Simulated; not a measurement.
# Os2Sb4, a composed functional: a self-consistent calculation at fixed positions

Program: an electronic-structure code (development build), plane waves with its own PAW datasets. The cell is a known structure type with other elements put in, at an estimated volume. It was generated, and needn't be a real material.

## Input

Lengths are in Å, energies in eV and positions fractional. Keys for the starting density, mixing and convergence are left out.

```yaml
crystal:
  lattice:
    - [5.85293827, 0.0, 0.0]
    - [0.0, 6.69494366, 0.0]
    - [0.0, 0.0, 3.25845852]
  atoms:
    - { symbol: Os, position: [0.0, 0.0, 0.0] }
    - { symbol: Os, position: [0.5, 0.5, 0.5] }
    - { symbol: Sb, position: [0.1701, 0.3671, 0.0] }
    - { symbol: Sb, position: [0.8299, 0.6329, 0.0] }
    - { symbol: Sb, position: [0.6701, 0.1329, 0.5] }
    - { symbol: Sb, position: [0.3299, 0.8671, 0.5] }
kpoints:
  mp_grid: { grid: [3, 3, 6], shift: [0.0, 0.0, 0.0] }
magnetization:
  spin_polarized: false
scf:
  occupations: { method: methfessel_paxton, width: 0.0165 }
  lower_state_search: "off"
hamiltonian:
  pseudopotentials: { kind: paw }
  xc: { exchange: { b88: 0.53, rpbe: 0.47 }, correlation: vwn5 }
basis:
  ecutwfc: 420
```

## Result

- Free energy: -49232.0664 eV per cell, -8205.3444 eV per atom (its zero depends on the PAW datasets)
- Energy extrapolated to zero smearing: -49232.0664 eV per cell
- Valence electrons: 92
- k-points at the start of the run: 16
- Spin: not polarised

Electrons near each atom are the smooth valence density's integral over a sphere (radii in Å: Os 1.40, Sb 1.40). The spheres may overlap, only waves up to 11 Å⁻¹ are summed, and the values aren't ionic charges.

| Atom | Electrons |
|---|---|
| Os 1 | 14.99 |
| Os 2 | 14.99 |
| Sb 3 | 13.38 |
| Sb 4 | 13.38 |
| Sb 5 | 13.38 |
| Sb 6 | 13.38 |

Long-wave Fourier components of the smooth valence density, as its integral over the cell times exp(-iG·r), in electrons:

| h k l | d, Å | Re | Im |
|---|---|---|---|
| 1 1 0 | 4.407 | 9.76 | 0.00 |
| 1 -1 0 | 4.407 | 9.76 | 0.00 |
| 0 2 0 | 3.348 | 16.4 | 0.00 |
| 0 1 1 | 2.930 | -5.55 | 0.00 |
| 0 1 -1 | 2.930 | -5.55 | 0.00 |
| 2 0 0 | 2.926 | -0.97 | 0.00 |
| 1 2 0 | 2.906 | 30.1 | 0.00 |
| 1 -2 0 | 2.906 | -30.1 | 0.00 |
| 1 0 1 | 2.847 | 34.0 | 0.00 |
| 1 0 -1 | 2.847 | 34.0 | 0.00 |
| 2 1 0 | 2.682 | -20.2 | 0.00 |
| 2 -1 0 | 2.682 | 20.2 | 0.00 |
| 1 1 1 | 2.620 | -20.5 | 0.00 |
| 1 1 -1 | 2.620 | -20.5 | 0.00 |

This state isn't known to be the ground state.
